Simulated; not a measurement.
# MnCl2, HSE06: a self-consistent calculation at fixed positions

Program: an electronic-structure code (development build), plane waves with its own PAW datasets. The cell is strained, with displaced atoms. It was generated, and needn't be a real material.

## Input

Lengths are in Å, energies in eV and positions fractional. Keys for the starting density, mixing and convergence are left out.

```yaml
crystal:
  lattice:
    - [3.671565, 0.048933, -0.007785]
    - [-1.793405, 3.269215, 0.007663]
    - [-0.040551, -2.188906, 6.123469]
  atoms:
    - { symbol: Mn, position: [0.007277, 0.02112, 0.003327], spin: 4.5 }
    - { symbol: Cl, position: [0.317218, 0.554692, 0.770063] }
    - { symbol: Cl, position: [0.7654, 0.492905, 0.257375] }
kpoints:
  mp_grid: { grid: [3, 4, 2], shift: [0, 0, 0] }
magnetization:
  spin_polarized: true
scf:
  occupations: { method: fermi_dirac }
hamiltonian:
  pseudopotentials: { kind: paw }
  xc: hse06
basis:
  ecutwfc: 420
```

## Result

The hybrid ran on the mesh above. Its free energy and density were then corrected to a 6×6×3 mesh, by adding the change that a PBE run showed between the two meshes.

- Free energy: -6062.8835 eV per cell, -2020.9612 eV per atom (its zero depends on the PAW datasets)
- Valence electrons: 29
- k-points at the start of the run: 14
- Spin: collinear
- Total spin moment of the cell: about 5.0 μB

Electrons near each atom are the smooth valence density's integral over a sphere (radii in Å: Mn 1.40, Cl 1.28). The spheres may overlap, only waves up to 11 Å⁻¹ are summed, and the values aren't ionic charges. The spin moments are the program's own, from other spheres that don't overlap.

| Atom | Electrons | Spin moment, μB |
|---|---|---|
| Mn 1 | 13.72 | 4.47 |
| Cl 2 | 6.25 | 0.07 |
| Cl 3 | 6.23 | 0.07 |

Long-wave Fourier components of the smooth valence density, as the integral over the cell of the density times exp(-iG·r), in electrons:

| h k l | d, Å | Re | Im |
|---|---|---|---|
| 0 0 1 | 6.126 | 13.7 | -0.35 |
| 0 1 -1 | 3.240 | 11.8 | -1.27 |
| 1 0 0 | 3.192 | 9.36 | -0.15 |
| 1 -1 0 | 3.127 | 10.2 | 0.95 |
| 0 1 0 | 3.102 | 3.23 | -0.31 |
| 0 0 2 | 3.063 | 3.33 | 0.81 |
| 1 0 -1 | 3.060 | 3.29 | 1.01 |
| 1 -1 1 | 2.993 | 3.37 | 2.07 |
| 0 1 -2 | 2.673 | 15.4 | -0.75 |
| 1 0 1 | 2.646 | 14.8 | -2.52 |
| 1 -1 -1 | 2.616 | 15.0 | 0.88 |
| 0 1 1 | 2.455 | 7.70 | -1.09 |
| 1 0 -2 | 2.435 | 9.29 | -0.05 |
| 1 -1 2 | 2.395 | 8.57 | 0.51 |

This state isn't known to be the ground state. The atoms' spin moments are those before the correction to the finer mesh.
